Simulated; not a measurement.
# Ag3Ca3As3, PBE: a self-consistent calculation at fixed positions

Program: an electronic-structure code (development build), plane waves with its own PAW datasets. The cell is disordered. It was generated, and needn't be a real material.

## Input

Lengths are in Å, energies in eV and positions fractional. Keys for the starting density, mixing and convergence are left out.

```yaml
crystal:
  lattice:
    - [5.683874, 0.422422, -0.781399]
    - [0.134316, 5.368712, 0.656335]
    - [-0.592551, 0.511135, 6.524086]
  atoms:
    - { symbol: Ag, position: [0.746864, 0.275482, 0.725335] }
    - { symbol: Ag, position: [0.839028, 0.751637, 0.792034] }
    - { symbol: Ag, position: [0.425629, 0.69989, 0.506858] }
    - { symbol: Ca, position: [0.05513, 0.366018, 0.420885] }
    - { symbol: Ca, position: [0.105678, 0.003579, 0.111737] }
    - { symbol: Ca, position: [0.518267, 0.325288, 0.250713] }
    - { symbol: As, position: [0.783848, 0.840638, 0.353392] }
    - { symbol: As, position: [0.337184, 0.28805, 0.832316] }
    - { symbol: As, position: [0.306228, 0.736072, 0.858286] }
kpoints:
  mp_grid: { grid: [3, 4, 3], shift: [0.5, 0.5, 0.5] }
magnetization:
  spin_polarized: false
scf:
  occupations: { method: fermi_dirac }
  lower_state_search: "off"
hamiltonian:
  pseudopotentials: { kind: paw }
  xc: pbe
basis:
  ecutwfc: 420
```

## Result

- Free energy: -42790.8158 eV per cell, -4754.5351 eV per atom (its zero depends on the PAW datasets)
- Energy extrapolated to zero smearing: -42790.7527 eV per cell
- Valence electrons: 132
- k-points at the start of the run: 18
- Spin: not polarised

Electrons near each atom are the smooth valence density's integral over a sphere (radii in Å: Ag 1.40, Ca 1.40, As 1.40). The spheres may overlap, only waves up to 11 Å⁻¹ are summed, and the values aren't ionic charges.

| Atom | Electrons |
|---|---|
| Ag 1 | 18.16 |
| Ag 2 | 18.09 |
| Ag 3 | 18.23 |
| Ca 4 | 8.61 |
| Ca 5 | 8.67 |
| Ca 6 | 8.63 |
| As 7 | 14.09 |
| As 8 | 14.18 |
| As 9 | 14.10 |

Long-wave Fourier components of the smooth valence density, as the integral over the cell of the density times exp(-iG·r), in electrons:

| h k l | d, Å | Re | Im |
|---|---|---|---|
| 0 0 1 | 6.257 | -9.24 | 27.9 |
| 1 0 0 | 5.567 | -9.05 | 5.83 |
| 0 1 0 | 5.262 | -5.63 | 14.1 |
| 1 0 -1 | 4.764 | 10.7 | -9.69 |
| 0 1 1 | 4.547 | 8.67 | -18.5 |
| 1 1 0 | 4.097 | 10.6 | 7.21 |
| 1 0 1 | 3.738 | 3.47 | -15.2 |
| 0 1 -1 | 3.652 | 8.02 | 1.83 |
| 1 -1 -1 | 3.635 | 0.38 | -11.2 |
| 1 -1 0 | 3.599 | 12.0 | 5.43 |
| 1 1 -1 | 3.437 | 2.96 | 2.57 |
| 1 1 1 | 3.419 | -0.80 | 15.2 |
| 0 0 2 | 3.128 | -22.4 | 29.5 |
| 1 0 -2 | 3.058 | -8.07 | -24.6 |

This state isn't known to be the ground state.
